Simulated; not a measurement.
# SrVO3, a composed functional: a self-consistent calculation at fixed positions

Program: an electronic-structure code (development build), plane waves with its own PAW datasets. The cell matches entry 1512118 of the Crystallography Open Database, at 1.006 times its volume per atom.

## Input

Lengths are in Å, energies in eV and positions fractional. Keys for the starting density, mixing and convergence are left out.

```yaml
crystal:
  lattice:
    - [3.849796, 0.0, 0.0]
    - [0.0, 3.849796, 0.0]
    - [0.0, 0.0, 3.849796]
  atoms:
    - { symbol: Sr, position: [0.5, 0.5, 0.5] }
    - { symbol: V, position: [0.0, 0.0, 0.0] }
    - { symbol: O, position: [0.5, 0.0, 0.0] }
    - { symbol: O, position: [0.0, 0.5, 0.0] }
    - { symbol: O, position: [0.0, 0.0, 0.5] }
kpoints:
  mp_grid: { grid: [5, 5, 5], shift: [0.5, 0.5, 0.5] }
magnetization:
  spin_polarized: false
scf:
  occupations: { method: fermi_dirac }
  lower_state_search: "off"
hamiltonian:
  pseudopotentials: { kind: paw }
  xc: { exchange: { b88: 0.21, rpbe: 0.79 }, correlation: lda }
basis:
  ecutwfc: 420
```

## Result

- Free energy: -8273.6087 eV per cell, -1654.7217 eV per atom (its zero depends on the PAW datasets)
- Energy extrapolated to zero smearing: -8273.5954 eV per cell
- Valence electrons: 41
- k-points at the start of the run: 10
- Spin: not polarised

Electrons near each atom are the smooth valence density's integral over a sphere (radii in Å: Sr 1.40, V 1.40, O 0.95). The spheres may overlap, only waves up to 11 Å⁻¹ are summed, and the values aren't ionic charges.

| Atom | Electrons |
|---|---|
| Sr 1 | 8.09 |
| V 2 | 13.45 |
| O 3 | 5.78 |
| O 4 | 5.78 |
| O 5 | 5.78 |

Long-wave Fourier components of the smooth valence density, as its integral over the cell times exp(-iG·r), in electrons:

| h k l | d, Å | Re | Im |
|---|---|---|---|
| 0 0 1 | 3.850 | 8.68 | 0.00 |
| 0 1 0 | 3.850 | 8.68 | 0.00 |
| 1 0 0 | 3.850 | 8.68 | 0.00 |
| 0 1 1 | 2.722 | 7.50 | 0.00 |
| 0 1 -1 | 2.722 | 7.50 | 0.00 |
| 1 0 1 | 2.722 | 7.50 | 0.00 |
| 1 0 -1 | 2.722 | 7.50 | 0.00 |
| 1 1 0 | 2.722 | 7.50 | 0.00 |
| 1 -1 0 | 2.722 | 7.50 | 0.00 |
| 1 1 1 | 2.223 | -7.13 | 0.00 |
| 1 1 -1 | 2.223 | -7.13 | 0.00 |
| 1 -1 1 | 2.223 | -7.13 | 0.00 |
| 1 -1 -1 | 2.223 | -7.13 | 0.00 |
| 0 0 2 | 1.925 | 16.2 | 0.00 |

This state isn't known to be the ground state.
